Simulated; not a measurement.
# Ge4S4, a composed functional: a self-consistent calculation at fixed positions

Program: an electronic-structure code (development build), plane waves with its own PAW datasets. The cell is strained, with displaced atoms. It was generated, and needn't be a real material.

## Input

Lengths are in Å, energies in eV and positions fractional. Keys for the starting density, mixing and convergence are left out.

```yaml
crystal:
  lattice:
    - [10.254489, -0.06468, -0.160317]
    - [-0.022493, 3.560403, -0.017763]
    - [-0.065796, -0.020963, 4.235978]
  atoms:
    - { symbol: Ge, position: [0.659375, 0.233948, 0.361595] }
    - { symbol: Ge, position: [0.886209, 0.745428, 0.847405] }
    - { symbol: Ge, position: [0.141831, 0.287322, 0.081515] }
    - { symbol: Ge, position: [0.389708, 0.784154, 0.571452] }
    - { symbol: S, position: [0.839108, 0.273887, 0.461588] }
    - { symbol: S, position: [0.649507, 0.759823, 0.998337] }
    - { symbol: S, position: [0.33229, 0.256114, 0.988808] }
    - { symbol: S, position: [0.142546, 0.780561, 0.511844] }
kpoints:
  mp_grid: { grid: [1, 4, 3], shift: [0, 0, 0] }
magnetization:
  spin_polarized: false
scf:
  occupations: { method: fermi_dirac, width: 0.1367 }
hamiltonian:
  pseudopotentials: { kind: paw }
  xc: { preset: r2scan0, exx: 0.265 }
basis:
  ecutwfc: 500
```

## Result

The hybrid ran on the mesh above. Its free energy and density were then corrected to a 2×5×4 mesh, by adding the change that an r2SCAN run showed between the two meshes.

- Free energy: -20828.2550 eV per cell, -2603.5319 eV per atom (its zero depends on the PAW datasets)
- Valence electrons: 80
- k-points at the start of the run: 7
- Spin: not polarised

Electrons near each atom are the smooth valence density's integral over a sphere (radii in Å: Ge 1.40, S 1.32). The spheres may overlap, only waves up to 11 Å⁻¹ are summed, and the values aren't ionic charges.

| Atom | Electrons |
|---|---|
| Ge 1 | 13.59 |
| Ge 2 | 12.66 |
| Ge 3 | 13.13 |
| Ge 4 | 12.47 |
| S 5 | 5.87 |
| S 6 | 5.45 |
| S 7 | 5.65 |
| S 8 | 5.35 |

Long-wave Fourier components of the smooth valence density, as its integral over the cell times exp(-iG·r), in electrons:

| h k l | d, Å | Re | Im |
|---|---|---|---|
| 1 0 0 | 10.250 | 1.41 | 1.09 |
| 2 0 0 | 5.125 | -10.1 | 0.00 |
| 0 0 1 | 4.234 | -0.99 | -0.46 |
| 1 0 -1 | 3.957 | 12.7 | -7.23 |
| 1 0 1 | 3.871 | 15.1 | 0.39 |
| 0 1 0 | 3.560 | 0.75 | -0.16 |
| 3 0 0 | 3.417 | 0.66 | -3.50 |
| 1 -1 0 | 3.377 | -4.16 | 1.26 |
| 1 1 0 | 3.350 | -3.51 | -0.16 |
| 2 0 -1 | 3.316 | 23.1 | -12.0 |
| 2 0 1 | 3.215 | -23.6 | 0.57 |
| 2 -1 0 | 2.942 | 27.4 | -7.98 |
| 2 1 0 | 2.906 | -26.4 | 11.8 |
| 0 1 -1 | 2.739 | 18.7 | -5.63 |

This state isn't known to be the ground state.
